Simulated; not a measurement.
# Ni3FeTa2, a composed functional: a self-consistent calculation at fixed positions

Program: an electronic-structure code (development build), plane waves with its own PAW datasets. The cell is a crystal's, with a point defect. It was generated, and needn't be a real material.

## Input

Lengths are in Å, energies in eV and positions fractional. Keys for the starting density, mixing and convergence are left out.

```yaml
crystal:
  lattice:
    - [-0.101926, 3.26365, 3.373081]
    - [3.408192, 0.000271, 3.270884]
    - [3.458366, 3.211626, -0.049903]
  atoms:
    - { symbol: Ni, position: [0.595042, 0.613644, 0.687494] }
    - { symbol: Ni, position: [0.095294, 0.658603, 0.629144] }
    - { symbol: Ni, position: [0.662057, 0.554432, 0.197012] }
    - { symbol: Fe, position: [0.623263, 0.125971, 0.655178] }
    - { symbol: Ta, position: [0.955793, 0.03234, 0.009573] }
    - { symbol: Ta, position: [0.174442, 0.258758, 0.286731] }
kpoints:
  mp_grid: { grid: [3, 3, 3], shift: [0, 0, 0] }
magnetization:
  spin_polarized: false
scf:
  occupations: { method: fermi_dirac }
hamiltonian:
  pseudopotentials: { kind: paw }
  xc:
    exchange: pbe
    correlation: pbe
    exx: { coeff: 0.189, omega: 0.282 }
basis:
  ecutwfc: 420
```

## Result

The hybrid ran on the mesh above. Its free energy and density were then corrected to a 5×5×5 mesh, by adding the change that a PBE run showed between the two meshes.

- Free energy: -41857.3249 eV per cell, -6976.2208 eV per atom (its zero depends on the PAW datasets)
- Valence electrons: 96
- k-points at the start of the run: 14
- Spin: not polarised

Electrons near each atom are the smooth valence density's integral over a sphere (radii in Å: Ni 1.38, Fe 1.40, Ta 1.40). The spheres may overlap, only waves up to 11 Å⁻¹ are summed, and the values aren't ionic charges.

| Atom | Electrons |
|---|---|
| Ni 1 | 18.26 |
| Ni 2 | 18.28 |
| Ni 3 | 18.62 |
| Fe 4 | 16.60 |
| Ta 5 | 11.33 |
| Ta 6 | 11.41 |

Long-wave Fourier components of the smooth valence density, as its integral over the cell times exp(-iG·r), in electrons:

| h k l | d, Å | Re | Im |
|---|---|---|---|
| 1 0 0 | 3.966 | -5.17 | 16.9 |
| 0 0 1 | 3.883 | -12.1 | 12.8 |
| 1 1 1 | 3.815 | -16.1 | -7.73 |
| 0 1 0 | 3.813 | -17.0 | 8.35 |
| 0 1 1 | 3.481 | -5.44 | -1.06 |
| 1 1 0 | 3.344 | 7.65 | -3.83 |
| 1 0 1 | 3.237 | 1.69 | -0.94 |
| 1 0 -1 | 2.467 | 4.63 | 8.40 |
| 1 -1 0 | 2.388 | 8.55 | -6.34 |
| 1 2 1 | 2.360 | 10.8 | 1.68 |
| 1 1 2 | 2.353 | 10.6 | 8.73 |
| 2 1 1 | 2.344 | 4.39 | -5.22 |
| 0 1 -1 | 2.308 | 14.0 | -7.71 |
| 1 -1 -1 | 2.115 | 15.6 | 17.6 |

This state isn't known to be the ground state.
